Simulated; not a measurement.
# Sn2Nb, a composed functional: a self-consistent calculation at fixed positions

Program: an electronic-structure code (development build), plane waves with its own PAW datasets. The cell is a known structure type with other elements put in, then strained and with its atoms displaced. It was generated, and needn't be a real material.

## Input

Lengths are in Å, energies in eV and positions fractional. Keys for the starting density, mixing and convergence are left out.

```yaml
crystal:
  lattice:
    - [-0.000164, 3.618237, 0.086219]
    - [3.565031, -0.000164, -0.072885]
    - [1.872354, 1.702665, -4.494266]
  atoms:
    - { symbol: Sn, position: [0.340317, 0.227538, 0.305918] }
    - { symbol: Sn, position: [0.687511, 0.642437, 0.663988] }
    - { symbol: Nb, position: [0.982527, 0.959302, 0.056405] }
kpoints:
  mp_grid: { grid: [5, 6, 4], shift: [0.0, 0.0, 0.0] }
magnetization:
  spin_polarized: false
scf:
  occupations: { method: fermi_dirac, width: 0.1039 }
  lower_state_search: "off"
hamiltonian:
  pseudopotentials: { kind: paw }
  xc: { exchange: r2scan, correlation: pbe }
basis:
  ecutwfc: 500
```

## Result

- Free energy: -16638.3775 eV per cell, -5546.1258 eV per atom (its zero depends on the PAW datasets)
- Energy extrapolated to zero smearing: -16638.3580 eV per cell
- Valence electrons: 41
- k-points at the start of the run: 62
- Spin: not polarised

Electrons near each atom are the smooth valence density's integral over a sphere (radii in Å: Sn 1.40, Nb 1.40). The spheres may overlap, only waves up to 11 Å⁻¹ are summed, and the values aren't ionic charges.

| Atom | Electrons |
|---|---|
| Sn 1 | 12.69 |
| Sn 2 | 12.47 |
| Nb 3 | 11.50 |

Long-wave Fourier components of the smooth valence density, as its integral over the cell times exp(-iG·r), in electrons:

| h k l | d, Å | Re | Im |
|---|---|---|---|
| 0 0 1 | 4.494 | -0.23 | -4.23 |
| 1 0 0 | 3.411 | -0.59 | 1.60 |
| 0 1 1 | 3.359 | -4.24 | -7.32 |
| 1 0 1 | 3.300 | -3.33 | -1.92 |
| 0 1 0 | 3.267 | 2.97 | 0.03 |
| 1 1 1 | 2.539 | 17.2 | 5.25 |
| 1 -1 0 | 2.536 | 17.3 | -7.23 |
| 1 0 -1 | 2.363 | 17.0 | -0.10 |
| 0 1 2 | 2.340 | 13.9 | 4.44 |
| 1 -1 -1 | 2.270 | 2.10 | 2.57 |
| 1 0 2 | 2.255 | 15.5 | -1.33 |
| 0 1 -1 | 2.249 | 15.0 | 6.29 |
| 0 0 2 | 2.247 | -4.11 | -4.34 |
| 1 1 0 | 2.215 | -4.18 | -1.15 |

This state isn't known to be the ground state.
